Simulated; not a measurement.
# O8Cd4Sn2, PBE: a self-consistent calculation at fixed positions

Program: an electronic-structure code (development build), plane waves with its own PAW datasets. The cell is a slab in vacuum. It was generated, and needn't be a real material.

## Input

Lengths are in Å, energies in eV and positions fractional. Keys for the starting density, mixing and convergence are left out.

```yaml
crystal:
  lattice:
    - [11.765027, 0.0, 0.0]
    - [-0.005293, 5.628423, 0.0]
    - [0.0, 0.0, 18.1434762]
  atoms:
    - { symbol: O, position: [0.17901, 0.356604, 0.55295505] }
    - { symbol: O, position: [0.585581, 0.620753, 0.51986397] }
    - { symbol: O, position: [0.093996, 0.866778, 0.51975718] }
    - { symbol: O, position: [0.674155, 0.13719, 0.56085216] }
    - { symbol: Cd, position: [0.252455, 0.057362, 0.48458547] }
    - { symbol: Cd, position: [0.666578, 0.926305, 0.44389984] }
    - { symbol: Cd, position: [0.156137, 0.564389, 0.43914785] }
    - { symbol: Cd, position: [0.762245, 0.421421, 0.4804708] }
    - { symbol: Sn, position: [0.969028, 0.992941, 0.46207642] }
    - { symbol: Sn, position: [0.453426, 0.465263, 0.46372906] }
    - { symbol: O, position: [0.931923, 0.180205, 0.55427801] }
    - { symbol: O, position: [0.865599, 0.778055, 0.52400999] }
    - { symbol: O, position: [0.337516, 0.719707, 0.5296934] }
    - { symbol: O, position: [0.413241, 0.262043, 0.55939613] }
kpoints:
  mp_grid: { grid: [2, 3, 1], shift: [0.0, 0.0, 0.0] }
magnetization:
  spin_polarized: false
scf:
  occupations: { method: fermi_dirac }
hamiltonian:
  pseudopotentials: { kind: paw }
  xc: pbe
basis:
  ecutwfc: 420
efield:
  axis: 3
  dipole_correction: true
```

## Result

- Free energy: -49581.0550 eV per cell, -3541.5039 eV per atom (its zero depends on the PAW datasets)
- Energy extrapolated to zero smearing: -49580.7454 eV per cell
- Valence electrons: 156
- k-points at the start of the run: 4
- Spin: not polarised

Electrons near each atom are the smooth valence density's integral over a sphere (radii in Å: O 0.95, Cd 1.40, Sn 1.40). The spheres may overlap, only waves up to 11 Å⁻¹ are summed, and the values aren't ionic charges.

| Atom | Electrons |
|---|---|
| O 1 | 5.23 |
| O 2 | 5.44 |
| O 3 | 5.54 |
| O 4 | 5.20 |
| Cd 5 | 18.62 |
| Cd 6 | 18.49 |
| Cd 7 | 18.51 |
| Cd 8 | 18.47 |
| Sn 9 | 12.61 |
| Sn 10 | 12.24 |
| O 11 | 5.33 |
| O 12 | 5.39 |
| O 13 | 5.32 |
| O 14 | 5.29 |

Long-wave Fourier components of the smooth valence density, as its integral over the cell times exp(-iG·r), in electrons:

| h k l | d, Å | Re | Im |
|---|---|---|---|
| 0 0 1 | 18.143 | -148 | -12.5 |
| 1 0 0 | 11.765 | 3.42 | -2.24 |
| 1 0 1 | 9.871 | -2.86 | 0.83 |
| 1 0 -1 | 9.871 | -3.64 | 3.33 |
| 0 0 2 | 9.072 | 128 | 22.6 |
| 1 0 2 | 7.184 | 1.87 | 0.44 |
| 1 0 -2 | 7.184 | 3.72 | -3.78 |
| 0 0 3 | 6.048 | -98.5 | -29.0 |
| 2 0 0 | 5.883 | -28.7 | -16.6 |
| 0 1 0 | 5.628 | 2.53 | -1.90 |
| 2 0 1 | 5.596 | 18.9 | 19.3 |
| 2 0 -1 | 5.596 | 36.7 | 10.4 |
| 1 0 3 | 5.379 | -0.52 | -1.18 |
| 1 0 -3 | 5.379 | -3.83 | 3.47 |

This state isn't known to be the ground state.
